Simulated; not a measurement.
# CdCo3Te, r2SCAN: a self-consistent calculation at fixed positions

Program: an electronic-structure code (development build), plane waves with its own PAW datasets. The cell is a known structure type with other elements put in, then strained and with its atoms displaced. It was generated, and needn't be a real material.

## Input

Lengths are in Å, energies in eV and positions fractional. Keys for the starting density, mixing and convergence are left out.

```yaml
crystal:
  lattice:
    - [4.386755, 0.034268, -0.036539]
    - [0.034268, 4.28635, -0.063316]
    - [-0.036539, -0.063316, 4.397866]
  atoms:
    - { symbol: Cd, position: [0.038214, 0.989665, 0.024023] }
    - { symbol: Co, position: [0.01966, 0.504305, 0.526409] }
    - { symbol: Co, position: [0.463305, 0.974817, 0.486055] }
    - { symbol: Co, position: [0.445902, 0.499025, 0.013267] }
    - { symbol: Te, position: [0.511072, 0.489772, 0.511013] }
kpoints:
  mp_grid: { grid: [4, 4, 4], shift: [0.0, 0.0, 0.0] }
magnetization:
  spin_polarized: false
scf:
  occupations: { method: fermi_dirac }
  lower_state_search: "off"
hamiltonian:
  pseudopotentials: { kind: paw }
  xc: r2scan
basis:
  ecutwfc: 500
```

## Result

- Free energy: -30650.8086 eV per cell, -6130.1617 eV per atom (its zero depends on the PAW datasets)
- Energy extrapolated to zero smearing: -30650.6685 eV per cell
- Valence electrons: 87
- k-points at the start of the run: 36
- Spin: not polarised

Electrons near each atom are the smooth valence density's integral over a sphere (radii in Å: Cd 1.40, Co 1.39, Te 1.40). The spheres may overlap, only waves up to 11 Å⁻¹ are summed, and the values aren't ionic charges.

| Atom | Electrons |
|---|---|
| Cd 1 | 18.65 |
| Co 2 | 17.05 |
| Co 3 | 17.22 |
| Co 4 | 17.02 |
| Te 5 | 15.42 |

Long-wave Fourier components of the smooth valence density, as its integral over the cell times exp(-iG·r), in electrons:

| h k l | d, Å | Re | Im |
|---|---|---|---|
| 0 0 1 | 4.396 | -10.4 | -1.71 |
| 1 0 0 | 4.386 | -9.73 | -13.1 |
| 0 1 0 | 4.285 | -10.5 | 2.91 |
| 1 0 -1 | 3.131 | 11.6 | -5.28 |
| 0 1 -1 | 3.114 | 10.1 | 3.96 |
| 1 1 0 | 3.089 | 10.6 | -1.05 |
| 1 0 1 | 3.080 | 9.62 | -2.12 |
| 1 -1 0 | 3.042 | 8.94 | -0.84 |
| 0 1 1 | 3.025 | 10.4 | -5.79 |
| 1 1 -1 | 2.567 | 37.0 | 7.62 |
| 1 -1 1 | 2.512 | 36.1 | -1.93 |
| 1 -1 -1 | 2.490 | 36.7 | 3.89 |
| 1 1 1 | 2.490 | 35.0 | 1.47 |
| 0 0 2 | 2.198 | 46.9 | -7.30 |

This state isn't known to be the ground state.
